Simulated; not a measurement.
# Y2Cl6, PBE: a self-consistent calculation at fixed positions

Program: an electronic-structure code (development build), plane waves with its own PAW datasets. The cell is a known structure type with other elements put in, at an estimated volume. It was generated, and needn't be a real material.

## Input

Lengths are in Å, energies in eV and positions fractional. Keys for the starting density, mixing and convergence are left out.

```yaml
crystal:
  lattice:
    - [3.703511, 6.414668, 0.0]
    - [-3.703511, 6.414668, 0.0]
    - [0.0, 0.0, 4.20357]
  atoms:
    - { symbol: "Y", position: [0.3333, 0.3334, 0.25] }
    - { symbol: "Y", position: [0.6666, 0.6667, 0.75] }
    - { symbol: Cl, position: [0.3882, 0.9136, 0.25] }
    - { symbol: Cl, position: [0.0864, 0.3018, 0.75] }
    - { symbol: Cl, position: [0.6982, 0.3882, 0.25] }
    - { symbol: Cl, position: [0.6118, 0.0864, 0.75] }
    - { symbol: Cl, position: [0.9136, 0.6982, 0.25] }
    - { symbol: Cl, position: [0.3018, 0.6118, 0.75] }
kpoints:
  mp_grid: { grid: [3, 3, 4], shift: [0.0, 0.0, 0.5] }
magnetization:
  spin_polarized: false
scf:
  occupations: { method: fermi_dirac }
  lower_state_search: "off"
hamiltonian:
  pseudopotentials: { kind: paw }
  xc: pbe
basis:
  ecutwfc: 420
```

## Result

- Free energy: -14192.1952 eV per cell, -1774.0244 eV per atom (its zero depends on the PAW datasets)
- Energy extrapolated to zero smearing: -14192.1952 eV per cell
- Valence electrons: 64
- k-points at the start of the run: 10
- Spin: not polarised

Electrons near each atom are the smooth valence density's integral over a sphere (radii in Å: Y 1.40, Cl 1.28). The spheres may overlap, only waves up to 11 Å⁻¹ are summed, and the values aren't ionic charges.

| Atom | Electrons |
|---|---|
| Y 1 | 8.61 |
| Y 2 | 8.61 |
| Cl 3 | 6.23 |
| Cl 4 | 6.23 |
| Cl 5 | 6.23 |
| Cl 6 | 6.23 |
| Cl 7 | 6.23 |
| Cl 8 | 6.23 |

Long-wave Fourier components of the smooth valence density, as the integral over the cell of the density times exp(-iG·r), in electrons:

| h k l | d, Å | Re | Im |
|---|---|---|---|
| 0 1 0 | 6.415 | -11.5 | 0.00 |
| 1 0 0 | 6.415 | -11.5 | 0.00 |
| 1 1 0 | 6.415 | -11.5 | 0.00 |
| 1 -1 0 | 3.704 | 2.51 | 0.01 |
| 2 1 0 | 3.704 | 2.51 | 0.00 |
| 1 2 0 | 3.704 | 2.51 | 0.00 |
| 0 1 1 | 3.516 | -3.39 | 0.00 |
| 0 1 -1 | 3.516 | 3.39 | 0.00 |
| 1 0 1 | 3.516 | -3.39 | 0.00 |
| 1 0 -1 | 3.516 | 3.39 | 0.00 |
| 1 1 1 | 3.516 | 3.39 | 0.00 |
| 1 1 -1 | 3.516 | -3.39 | 0.00 |
| 0 2 0 | 3.207 | -6.62 | 0.00 |
| 2 0 0 | 3.207 | -6.62 | 0.00 |

This state isn't known to be the ground state.
